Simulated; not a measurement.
# B2Ru3Er, r2SCAN: a self-consistent calculation at fixed positions

Program: an electronic-structure code (development build), plane waves with its own PAW datasets. The cell is strained, with displaced atoms. It was generated, and needn't be a real material.

## Input

Lengths are in Å, energies in eV and positions fractional. Keys for the starting density, mixing and convergence are left out.

```yaml
crystal:
  lattice:
    - [2.712318, 4.666792, -0.047527]
    - [-2.683719, 4.650281, -0.043665]
    - [-0.002131, -0.029055, 2.991231]
  atoms:
    - { symbol: B, position: [0.323209, 0.305174, 0.955764] }
    - { symbol: B, position: [0.654385, 0.696761, 0.006979] }
    - { symbol: Ru, position: [0.518545, 0.514599, 0.557284] }
    - { symbol: Ru, position: [0.498225, 0.01315, 0.474878] }
    - { symbol: Ru, position: [0.019553, 0.49979, 0.493158] }
    - { symbol: Er, position: [0.999292, 0.990041, 0.968067] }
kpoints:
  mp_grid: { grid: [4, 4, 6], shift: [0.0, 0.5, 0.5] }
magnetization:
  spin_polarized: false
scf:
  occupations: { method: cold, width: 0.0623 }
hamiltonian:
  pseudopotentials: { kind: paw }
  xc: r2scan
basis:
  ecutwfc: 500
```

## Result

- Free energy: -30083.5092 eV per cell, -5013.9182 eV per atom (its zero depends on the PAW datasets)
- Energy extrapolated to zero smearing: -30083.5092 eV per cell
- Valence electrons: 76
- k-points at the start of the run: 48
- Spin: not polarised

Electrons near each atom are the smooth valence density's integral over a sphere (radii in Å: B 1.15, Ru 1.40, Er 1.40). The spheres may overlap, only waves up to 11 Å⁻¹ are summed, and the values aren't ionic charges.

| Atom | Electrons |
|---|---|
| B 1 | 3.47 |
| B 2 | 3.39 |
| Ru 3 | 15.58 |
| Ru 4 | 15.92 |
| Ru 5 | 15.69 |
| Er 6 | 20.12 |

Long-wave Fourier components of the smooth valence density, as its integral over the cell times exp(-iG·r), in electrons:

| h k l | d, Å | Re | Im |
|---|---|---|---|
| 1 0 0 | 4.682 | 3.01 | -0.31 |
| 1 1 0 | 4.658 | 2.24 | 0.85 |
| 0 1 0 | 4.657 | 3.73 | 1.24 |
| 0 0 1 | 2.991 | -11.2 | 4.73 |
| 2 1 0 | 2.699 | 7.53 | 5.76 |
| 1 -1 0 | 2.698 | 6.95 | -0.53 |
| 1 2 0 | 2.684 | 7.07 | 4.82 |
| 1 1 -1 | 2.539 | 19.6 | -6.07 |
| 1 0 -1 | 2.533 | 19.1 | -0.32 |
| 0 1 -1 | 2.526 | 19.7 | 2.13 |
| 1 0 1 | 2.508 | 18.8 | 0.77 |
| 0 1 1 | 2.507 | 19.1 | -0.51 |
| 1 1 1 | 2.495 | 19.9 | 7.42 |
| 2 0 0 | 2.341 | 32.6 | -3.38 |

This state isn't known to be the ground state.
